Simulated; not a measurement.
# SnF2N2H4, a composed functional: a self-consistent calculation at fixed positions

Program: an electronic-structure code (development build), plane waves with its own PAW datasets. The cell is strained, with displaced atoms. It was generated, and needn't be a real material.

## Input

Lengths are in Å, energies in eV and positions fractional. Keys for the starting density, mixing and convergence are left out.

```yaml
crystal:
  lattice:
    - [0.023013, 3.257207, 0.029335]
    - [5.464713, -1.59073, 0.037126]
    - [1.351263, -0.034146, -4.877449]
  atoms:
    - { symbol: Sn, position: [0.008564, 0.011515, 0.994681] }
    - { symbol: F, position: [0.886245, 0.761713, 0.749061] }
    - { symbol: F, position: [0.106548, 0.228814, 0.250485] }
    - { symbol: "N", position: [0.620863, 0.211627, 0.772927] }
    - { symbol: "N", position: [0.39448, 0.787222, 0.222302] }
    - { symbol: H, position: [0.612049, 0.219261, 0.566151] }
    - { symbol: H, position: [0.40573, 0.77748, 0.430015] }
    - { symbol: H, position: [0.697554, 0.398188, 0.781932] }
    - { symbol: H, position: [0.317886, 0.605319, 0.223711] }
kpoints:
  mp_grid: { grid: [6, 4, 4], shift: [0.0, 0.0, 0.5] }
magnetization:
  spin_polarized: false
scf:
  occupations: { method: methfessel_paxton, width: 0.0184 }
  lower_state_search: "off"
hamiltonian:
  pseudopotentials: { kind: paw }
  xc: { exchange: { b88: 0.68, pbe: 0.32 }, correlation: lda }
basis:
  ecutwfc: 420
```

## Result

- Free energy: -8583.0951 eV per cell, -953.6772 eV per atom (its zero depends on the PAW datasets)
- Energy extrapolated to zero smearing: -8583.0951 eV per cell
- Valence electrons: 42
- k-points at the start of the run: 48
- Spin: not polarised

Electrons near each atom are the smooth valence density's integral over a sphere (radii in Å: Sn 1.40, F 0.96, N 1.02, H 0.66). The spheres may overlap, only waves up to 11 Å⁻¹ are summed, and the values aren't ionic charges.

| Atom | Electrons |
|---|---|
| Sn 1 | 12.65 |
| F 2 | 6.72 |
| F 3 | 6.75 |
| N 4 | 5.39 |
| N 5 | 5.38 |
| H 6 | 0.92 |
| H 7 | 0.92 |
| H 8 | 0.93 |
| H 9 | 1.00 |

Long-wave Fourier components of the smooth valence density, as its integral over the cell times exp(-iG·r), in electrons:

| h k l | d, Å | Re | Im |
|---|---|---|---|
| 0 1 0 | 5.291 | 13.7 | -0.67 |
| 0 0 1 | 4.889 | 11.1 | 0.35 |
| 0 1 1 | 4.167 | 6.94 | -0.63 |
| 0 1 -1 | 3.203 | 11.4 | -0.51 |
| 1 0 0 | 3.128 | 10.2 | 0.08 |
| 1 -1 0 | 3.097 | 9.32 | 0.47 |
| 1 -1 -1 | 2.733 | -5.11 | 0.25 |
| 1 0 1 | 2.709 | -4.74 | -0.10 |
| 0 2 0 | 2.645 | -9.19 | -1.71 |
| 0 2 1 | 2.628 | 7.27 | -0.84 |
| 1 0 -1 | 2.567 | 18.3 | -0.76 |
| 1 -1 1 | 2.513 | 18.2 | 0.12 |
| 0 1 2 | 2.476 | 6.74 | -0.09 |
| 0 0 2 | 2.445 | -8.76 | 0.30 |

This state isn't known to be the ground state.
